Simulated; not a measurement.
# Pd3CsB, PBE: a self-consistent calculation at fixed positions

Program: an electronic-structure code (development build), plane waves with its own PAW datasets. The cell is a known structure type with other elements put in, then strained and with its atoms displaced. It was generated, and needn't be a real material.

## Input

Lengths are in Å, energies in eV and positions fractional. Keys for the starting density, mixing and convergence are left out.

```yaml
crystal:
  lattice:
    - [4.739586, -0.097248, 0.09132]
    - [-0.097248, 4.523239, -0.02315]
    - [0.09132, -0.02315, 4.537709]
  atoms:
    - { symbol: Pd, position: [0.018457, 0.496862, 0.507077] }
    - { symbol: Pd, position: [0.516752, 0.992959, 0.511692] }
    - { symbol: Pd, position: [0.493631, 0.505223, 0.995674] }
    - { symbol: Cs, position: [0.054874, 0.994072, 0.981025] }
    - { symbol: B, position: [0.53672, 0.486963, 0.506414] }
kpoints:
  mp_grid: { grid: [4, 4, 4], shift: [0.5, 0.0, 0.0] }
magnetization:
  spin_polarized: false
scf:
  occupations: { method: fermi_dirac }
  lower_state_search: "off"
hamiltonian:
  pseudopotentials: { kind: paw }
  xc: pbe
basis:
  ecutwfc: 420
```

## Result

- Free energy: -26744.0260 eV per cell, -5348.8052 eV per atom (its zero depends on the PAW datasets)
- Energy extrapolated to zero smearing: -26743.9952 eV per cell
- Valence electrons: 66
- k-points at the start of the run: 32
- Spin: not polarised

Electrons near each atom are the smooth valence density's integral over a sphere (radii in Å: Pd 1.40, Cs 1.40, B 1.15). The spheres may overlap, only waves up to 11 Å⁻¹ are summed, and the values aren't ionic charges.

| Atom | Electrons |
|---|---|
| Pd 1 | 17.13 |
| Pd 2 | 17.18 |
| Pd 3 | 17.18 |
| Cs 4 | 6.76 |
| B 5 | 2.63 |

Long-wave Fourier components of the smooth valence density, as its integral over the cell times exp(-iG·r), in electrons:

| h k l | d, Å | Re | Im |
|---|---|---|---|
| 1 0 0 | 4.734 | -11.8 | -2.13 |
| 0 0 1 | 4.535 | -11.4 | 2.86 |
| 0 1 0 | 4.520 | -11.4 | 0.87 |
| 1 0 1 | 3.341 | -7.63 | -2.30 |
| 1 -1 0 | 3.339 | -7.59 | 2.67 |
| 0 1 -1 | 3.216 | -7.38 | 0.00 |
| 1 0 -1 | 3.213 | -7.82 | -1.44 |
| 1 1 0 | 3.203 | -7.56 | 0.78 |
| 0 1 1 | 3.187 | -7.48 | 0.69 |
| 1 -1 1 | 2.734 | 33.0 | -3.45 |
| 1 -1 -1 | 2.646 | 32.1 | -2.02 |
| 1 1 1 | 2.641 | 32.2 | -2.70 |
| 1 1 -1 | 2.592 | 31.5 | -1.34 |
| 2 0 0 | 2.367 | 29.1 | -4.61 |

This state isn't known to be the ground state.
